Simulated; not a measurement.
# V, r2SCAN: a self-consistent calculation at fixed positions

Program: an electronic-structure code (development build), plane waves with its own PAW datasets. The system is an isolated atom, molecule or cluster in a periodic box.

## Input

Lengths are in Å, energies in eV and positions fractional. Keys for the starting density, mixing and convergence are left out.

```yaml
crystal:
  lattice:
    - [9.21248, 0.0, 0.0]
    - [0.0, 9.217698, 0.0]
    - [0.0, 0.0, 9.403874]
  atoms:
    - { symbol: V, position: [0.5, 0.5, 0.5], spin: 3.0 }
kpoints:
  mp_grid: { grid: [1, 1, 1], shift: [0.0, 0.0, 0.0] }
magnetization:
  spin_polarized: true
scf:
  occupations: { method: gaussian, width: 0.015 }
hamiltonian:
  pseudopotentials: { kind: paw }
  xc: r2scan
basis:
  ecutwfc: 500
```

## Result

- Free energy: -2912.4093 eV per cell, -2912.4093 eV per atom (its zero depends on the PAW datasets)
- Energy extrapolated to zero smearing: -2912.4093 eV per cell
- Valence electrons: 13
- k-points at the start of the run: 1 (the crystal's symmetry wasn't imposed)
- Spin: collinear
- Total spin moment of the cell: about 5.0 μB

Electrons near each atom are the smooth valence density's integral over a sphere (radii in Å: V 1.40). The spheres may overlap, only waves up to 11 Å⁻¹ are summed, and the values aren't ionic charges. The spin moments are the program's own, from other spheres that don't overlap.

| Atom | Electrons | Spin moment, μB |
|---|---|---|
| V 1 | 11.70 | 4.99 |

Long-wave Fourier components of the smooth valence density, as its integral over the cell times exp(-iG·r), in electrons:

| h k l | d, Å | Re | Im |
|---|---|---|---|
| 0 0 1 | 9.404 | -12.3 | 0.00 |
| 0 1 0 | 9.218 | -12.2 | 0.00 |
| 1 0 0 | 9.213 | -12.2 | 0.00 |
| 0 1 1 | 6.583 | 11.6 | 0.00 |
| 0 1 -1 | 6.583 | 11.6 | 0.00 |
| 1 0 1 | 6.581 | 11.6 | 0.00 |
| 1 0 -1 | 6.581 | 11.6 | 0.00 |
| 1 1 0 | 6.516 | 11.5 | 0.00 |
| 1 -1 0 | 6.516 | 11.6 | 0.00 |
| 1 1 1 | 5.356 | -11.0 | 0.00 |
| 1 1 -1 | 5.356 | -11.0 | 0.00 |
| 1 -1 1 | 5.356 | -11.0 | 0.00 |
| 1 -1 -1 | 5.356 | -11.1 | 0.00 |
| 0 0 2 | 4.702 | 10.6 | 0.00 |

This state isn't known to be the ground state.
